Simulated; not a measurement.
# Hf2Si2Se2, a composed functional: a self-consistent calculation at fixed positions

Program: an electronic-structure code (development build), plane waves with its own PAW datasets. The cell is strained, with displaced atoms. It was generated, and needn't be a real material.

## Input

Lengths are in Å, energies in eV and positions fractional. Keys for the starting density, mixing and convergence are left out.

```yaml
crystal:
  lattice:
    - [3.702581, -0.002048, -0.010846]
    - [-0.002048, 3.715164, -0.012211]
    - [-0.024859, -0.027987, 8.527232]
  atoms:
    - { symbol: Hf, position: [0.998779, 0.520592, 0.261835] }
    - { symbol: Hf, position: [0.517753, 0.005199, 0.739925] }
    - { symbol: Si, position: [0.009328, 0.95981, 0.013355] }
    - { symbol: Si, position: [0.512804, 0.501348, 0.002531] }
    - { symbol: Se, position: [0.992008, 0.510584, 0.611611] }
    - { symbol: Se, position: [0.495799, 0.962937, 0.391021] }
kpoints:
  mp_grid: { grid: [3, 3, 1], shift: [0, 0, 0] }
magnetization:
  spin_polarized: false
scf:
  occupations: { method: fermi_dirac }
hamiltonian:
  pseudopotentials: { kind: paw }
  xc: { preset: r2scan0, exx: 0.167 }
basis:
  ecutwfc: 500
```

## Result

The hybrid ran on the mesh above. Its free energy and density were then corrected to a 5×5×2 mesh, by adding the change that an r2SCAN run showed between the two meshes.

- Free energy: -43699.3997 eV per cell, -7283.2333 eV per atom (its zero depends on the PAW datasets)
- Valence electrons: 92
- k-points at the start of the run: 5
- Spin: not polarised

Electrons near each atom are the smooth valence density's integral over a sphere (radii in Å: Hf 1.40, Si 1.40, Se 1.40). The spheres may overlap, only waves up to 11 Å⁻¹ are summed, and the values aren't ionic charges.

| Atom | Electrons |
|---|---|
| Hf 1 | 23.85 |
| Hf 2 | 23.74 |
| Si 3 | 3.43 |
| Si 4 | 3.42 |
| Se 5 | 15.22 |
| Se 6 | 15.24 |

Long-wave Fourier components of the smooth valence density, as its integral over the cell times exp(-iG·r), in electrons:

| h k l | d, Å | Re | Im |
|---|---|---|---|
| 0 0 1 | 8.527 | -19.8 | -0.14 |
| 0 0 2 | 4.263 | -32.1 | -0.05 |
| 0 1 0 | 3.715 | -0.23 | 6.04 |
| 1 0 0 | 3.703 | 0.14 | 2.67 |
| 0 1 -1 | 3.414 | -4.07 | -24.7 |
| 1 0 -1 | 3.404 | 2.46 | 21.9 |
| 0 1 1 | 3.398 | 4.53 | 19.7 |
| 1 0 1 | 3.389 | -2.60 | -22.5 |
| 0 0 3 | 2.842 | 18.5 | -0.61 |
| 0 1 -2 | 2.810 | 2.10 | -16.5 |
| 1 0 -2 | 2.804 | -1.44 | 14.3 |
| 0 1 2 | 2.792 | -1.93 | 14.9 |
| 1 0 2 | 2.788 | 0.58 | -18.0 |
| 1 -1 0 | 2.624 | -49.5 | -0.31 |

This state isn't known to be the ground state.
